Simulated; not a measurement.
# Sr2F6NH3, r2SCAN: a self-consistent calculation at fixed positions

Program: an electronic-structure code (development build), plane waves with its own PAW datasets. The cell is a known structure type with other elements put in, then strained and with its atoms displaced. It was generated, and needn't be a real material.

## Input

Lengths are in Å, energies in eV and positions fractional. Keys for the starting density, mixing and convergence are left out.

```yaml
crystal:
  lattice:
    - [3.514643, 5.79753, -0.03285]
    - [-3.38158, 5.720706, -0.05309]
    - [0.010907, -0.026737, 3.597139]
  atoms:
    - { symbol: Sr, position: [0.670347, 0.666301, 0.998698] }
    - { symbol: Sr, position: [0.333013, 0.335437, 0.003737] }
    - { symbol: F, position: [0.002441, 0.191239, 0.996841] }
    - { symbol: F, position: [0.189019, 0.81093, 0.994654] }
    - { symbol: F, position: [0.807895, 0.993596, 0.996799] }
    - { symbol: "N", position: [0.001819, 0.994061, 0.991175] }
    - { symbol: F, position: [0.452145, 0.998482, 0.499533] }
    - { symbol: F, position: [0.99475, 0.547276, 0.497251] }
    - { symbol: F, position: [0.554912, 0.446321, 0.492229] }
    - { symbol: H, position: [0.303982, 0.000604, 0.507518] }
    - { symbol: H, position: [0.001191, 0.690886, 0.500174] }
    - { symbol: H, position: [0.690532, 0.310976, 0.49641] }
kpoints:
  mp_grid: { grid: [3, 3, 5], shift: [0.5, 0.5, 0.5] }
magnetization:
  spin_polarized: false
scf:
  occupations: { method: fermi_dirac }
  lower_state_search: "off"
hamiltonian:
  pseudopotentials: { kind: paw }
  xc: r2scan
basis:
  ecutwfc: 500
```

## Result

- Free energy: -12387.4365 eV per cell, -1032.2864 eV per atom (its zero depends on the PAW datasets)
- Energy extrapolated to zero smearing: -12387.3392 eV per cell
- Valence electrons: 70
- k-points at the start of the run: 23
- Spin: not polarised

Electrons near each atom are the smooth valence density's integral over a sphere (radii in Å: Sr 1.40, F 0.96, N 1.02, H 0.66). The spheres may overlap, only waves up to 11 Å⁻¹ are summed, and the values aren't ionic charges.

| Atom | Electrons |
|---|---|
| Sr 1 | 8.11 |
| Sr 2 | 8.11 |
| F 3 | 6.97 |
| F 4 | 7.02 |
| F 5 | 6.96 |
| N 6 | 6.59 |
| F 7 | 6.83 |
| F 8 | 6.85 |
| F 9 | 6.88 |
| H 10 | 0.94 |
| H 11 | 1.00 |
| H 12 | 1.13 |

Long-wave Fourier components of the smooth valence density, as its integral over the cell times exp(-iG·r), in electrons:

| h k l | d, Å | Re | Im |
|---|---|---|---|
| 1 0 0 | 5.976 | 2.57 | 0.43 |
| 0 1 0 | 5.857 | 2.32 | 0.25 |
| 1 1 0 | 5.758 | 1.81 | -0.04 |
| 0 0 1 | 3.597 | 12.5 | 0.16 |
| 1 -1 0 | 3.447 | 7.39 | -2.07 |
| 2 1 0 | 3.387 | 6.72 | 0.57 |
| 1 2 0 | 3.322 | 6.63 | -0.97 |
| 1 0 -1 | 3.085 | 12.5 | -0.95 |
| 0 1 -1 | 3.083 | 12.7 | -0.33 |
| 1 0 1 | 3.078 | 12.6 | 0.24 |
| 1 1 -1 | 3.071 | 12.0 | 0.22 |
| 0 1 1 | 3.047 | 12.1 | 1.24 |
| 1 1 1 | 3.030 | 12.3 | 0.79 |
| 2 0 0 | 2.988 | 9.56 | -0.33 |

This state isn't known to be the ground state.
